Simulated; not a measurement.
# S4Ta2, r2SCAN: a self-consistent calculation at fixed positions

Program: an electronic-structure code (development build), plane waves with its own PAW datasets. The cell matches entry 1530016 of the Crystallography Open Database, at 0.991 times its volume per atom.

## Input

Lengths are in Å, energies in eV and positions fractional. Keys for the starting density, mixing and convergence are left out.

```yaml
crystal:
  lattice:
    - [3.32609589, 0.0, 0.0]
    - [-1.66304794, 2.88048279, 0.0]
    - [0.0, 0.0, 18.12602616]
  atoms:
    - { symbol: S, position: [0.0, 0.0, 0.1648] }
    - { symbol: S, position: [0.0, 0.0, 0.3352] }
    - { symbol: S, position: [0.0, 0.0, 0.6648] }
    - { symbol: S, position: [0.0, 0.0, 0.8352] }
    - { symbol: Ta, position: [0.6667, 0.3333, 0.25] }
    - { symbol: Ta, position: [0.3333, 0.6667, 0.75] }
kpoints:
  mp_grid: { grid: [6, 6, 1], shift: [0.0, 0.0, 0.5] }
magnetization:
  spin_polarized: false
scf:
  occupations: { method: fermi_dirac }
  lower_state_search: "off"
hamiltonian:
  pseudopotentials: { kind: paw }
  xc: r2scan
basis:
  ecutwfc: 500
```

## Result

- Free energy: -23519.0267 eV per cell, -3919.8378 eV per atom (its zero depends on the PAW datasets)
- Energy extrapolated to zero smearing: -23518.9495 eV per cell
- Valence electrons: 50
- k-points at the start of the run: 13
- Spin: not polarised

Electrons near each atom are the smooth valence density's integral over a sphere (radii in Å: S 1.32, Ta 1.40). The spheres may overlap, only waves up to 11 Å⁻¹ are summed, and the values aren't ionic charges.

| Atom | Electrons |
|---|---|
| S 1 | 5.51 |
| S 2 | 5.51 |
| S 3 | 5.51 |
| S 4 | 5.51 |
| Ta 5 | 11.33 |
| Ta 6 | 11.33 |

Long-wave Fourier components of the smooth valence density, as its integral over the cell times exp(-iG·r), in electrons:

| h k l | d, Å | Re | Im |
|---|---|---|---|
| 0 0 2 | 9.063 | -34.2 | 0.00 |
| 0 0 4 | 4.532 | 9.61 | 0.00 |
| 0 0 6 | 3.021 | -2.60 | 0.00 |
| 1 -1 0 | 2.881 | 3.64 | 0.00 |
| 0 1 0 | 2.881 | 3.65 | 0.00 |
| 1 0 0 | 2.881 | 3.65 | 0.00 |
| 1 -1 1 | 2.845 | -10.6 | 0.00 |
| 1 -1 -1 | 2.845 | 10.6 | 0.00 |
| 0 1 1 | 2.845 | -10.6 | 0.00 |
| 0 1 -1 | 2.845 | 10.6 | 0.00 |
| 1 0 1 | 2.845 | 10.6 | 0.00 |
| 1 0 -1 | 2.845 | -10.6 | 0.00 |
| 1 -1 2 | 2.745 | 1.47 | 0.00 |
| 1 -1 -2 | 2.745 | 1.47 | 0.00 |

This state isn't known to be the ground state.
